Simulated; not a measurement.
# Ba2Cd2Sb2F2, PBE: a self-consistent calculation at fixed positions

Program: an electronic-structure code (development build), plane waves with its own PAW datasets. The cell matches entry 7026685 of the Crystallography Open Database, at 1.002 times its volume per atom.

## Input

Lengths are in Å, energies in eV and positions fractional. Keys for the starting density, mixing and convergence are left out.

```yaml
crystal:
  lattice:
    - [4.582594, 0.0, 0.0]
    - [0.0, 4.582594, 0.0]
    - [0.0, 0.0, 9.74722]
  atoms:
    - { symbol: Ba, position: [0.25, 0.25, 0.35865] }
    - { symbol: Ba, position: [0.75, 0.75, 0.64135] }
    - { symbol: Cd, position: [0.25, 0.75, 0.0] }
    - { symbol: Cd, position: [0.75, 0.25, 0.0] }
    - { symbol: Sb, position: [0.25, 0.25, 0.81486] }
    - { symbol: Sb, position: [0.75, 0.75, 0.18514] }
    - { symbol: F, position: [0.25, 0.75, 0.5] }
    - { symbol: F, position: [0.75, 0.25, 0.5] }
kpoints:
  mp_grid: { grid: [4, 4, 2], shift: [0.5, 0.5, 0.5] }
magnetization:
  spin_polarized: false
scf:
  occupations: { method: methfessel_paxton, width: 0.0495 }
  lower_state_search: "off"
hamiltonian:
  pseudopotentials: { kind: paw }
  xc: pbe
basis:
  ecutwfc: 420
```

## Result

- Free energy: -43002.7457 eV per cell, -5375.3432 eV per atom (its zero depends on the PAW datasets)
- Energy extrapolated to zero smearing: -43002.7457 eV per cell
- Valence electrons: 104
- k-points at the start of the run: 3
- Spin: not polarised

Electrons near each atom are the smooth valence density's integral over a sphere (radii in Å: Ba 1.40, Cd 1.40, Sb 1.40, F 0.96). The spheres may overlap, only waves up to 11 Å⁻¹ are summed, and the values aren't ionic charges.

| Atom | Electrons |
|---|---|
| Ba 1 | 7.35 |
| Ba 2 | 7.35 |
| Cd 3 | 18.74 |
| Cd 4 | 18.74 |
| Sb 5 | 13.20 |
| Sb 6 | 13.20 |
| F 7 | 6.70 |
| F 8 | 6.70 |

Long-wave Fourier components of the smooth valence density, as its integral over the cell times exp(-iG·r), in electrons:

| h k l | d, Å | Re | Im |
|---|---|---|---|
| 0 0 1 | 9.747 | 24.6 | 0.00 |
| 0 0 2 | 4.874 | 27.6 | 0.00 |
| 0 1 1 | 4.147 | 12.1 | 0.00 |
| 0 1 -1 | 4.147 | -12.1 | 0.00 |
| 1 0 1 | 4.147 | 12.1 | 0.00 |
| 1 0 -1 | 4.147 | -12.1 | 0.00 |
| 0 1 2 | 3.338 | 22.1 | 0.00 |
| 0 1 -2 | 3.338 | -22.1 | 0.00 |
| 1 0 2 | 3.338 | 22.1 | 0.00 |
| 1 0 -2 | 3.338 | -22.1 | 0.00 |
| 0 0 3 | 3.249 | 5.94 | 0.00 |
| 1 1 0 | 3.240 | 13.0 | 0.00 |
| 1 -1 0 | 3.240 | -13.0 | 0.00 |
| 1 1 1 | 3.075 | 13.5 | 0.00 |

This state isn't known to be the ground state.
